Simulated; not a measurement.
# PdMg, PBE: a self-consistent calculation at fixed positions

Program: an electronic-structure code (development build), plane waves with its own PAW datasets. The cell matches entry 1538006 of the Crystallography Open Database, at 0.978 times its volume per atom.

## Input

Lengths are in Å, energies in eV and positions fractional. Keys for the starting density, mixing and convergence are left out.

```yaml
crystal:
  lattice:
    - [3.136697, 0.0, 0.0]
    - [0.0, 3.136697, 0.0]
    - [0.0, 0.0, 3.136697]
  atoms:
    - { symbol: Pd, position: [0.5, 0.5, 0.5] }
    - { symbol: Mg, position: [0.0, 0.0, 0.0] }
kpoints:
  mp_grid: { grid: [6, 6, 6], shift: [0.0, 0.0, 0.0] }
magnetization:
  spin_polarized: false
scf:
  occupations: { method: fermi_dirac }
  lower_state_search: "off"
hamiltonian:
  pseudopotentials: { kind: paw }
  xc: pbe
basis:
  ecutwfc: 420
```

## Result

- Free energy: -8898.0536 eV per cell, -4449.0268 eV per atom (its zero depends on the PAW datasets)
- Energy extrapolated to zero smearing: -8898.0308 eV per cell
- Valence electrons: 28
- k-points at the start of the run: 20
- Spin: not polarised

Electrons near each atom are the smooth valence density's integral over a sphere (radii in Å: Pd 1.40, Mg 1.40). The spheres may overlap, only waves up to 11 Å⁻¹ are summed, and the values aren't ionic charges.

| Atom | Electrons |
|---|---|
| Pd 1 | 17.34 |
| Mg 2 | 9.30 |

Long-wave Fourier components of the smooth valence density, as its integral over the cell times exp(-iG·r), in electrons:

| h k l | d, Å | Re | Im |
|---|---|---|---|
| 0 0 1 | 3.137 | -4.81 | 0.00 |
| 0 1 0 | 3.137 | -4.81 | 0.00 |
| 1 0 0 | 3.137 | -4.81 | 0.00 |
| 0 1 1 | 2.218 | 14.6 | 0.00 |
| 0 1 -1 | 2.218 | 14.6 | 0.00 |
| 1 0 1 | 2.218 | 14.6 | 0.00 |
| 1 0 -1 | 2.218 | 14.6 | 0.00 |
| 1 1 0 | 2.218 | 14.6 | 0.00 |
| 1 -1 0 | 2.218 | 14.6 | 0.00 |
| 1 1 1 | 1.811 | -0.90 | 0.00 |
| 1 1 -1 | 1.811 | -0.90 | 0.00 |
| 1 -1 1 | 1.811 | -0.90 | 0.00 |
| 1 -1 -1 | 1.811 | -0.90 | 0.00 |
| 0 0 2 | 1.568 | 9.49 | 0.00 |

This state isn't known to be the ground state.
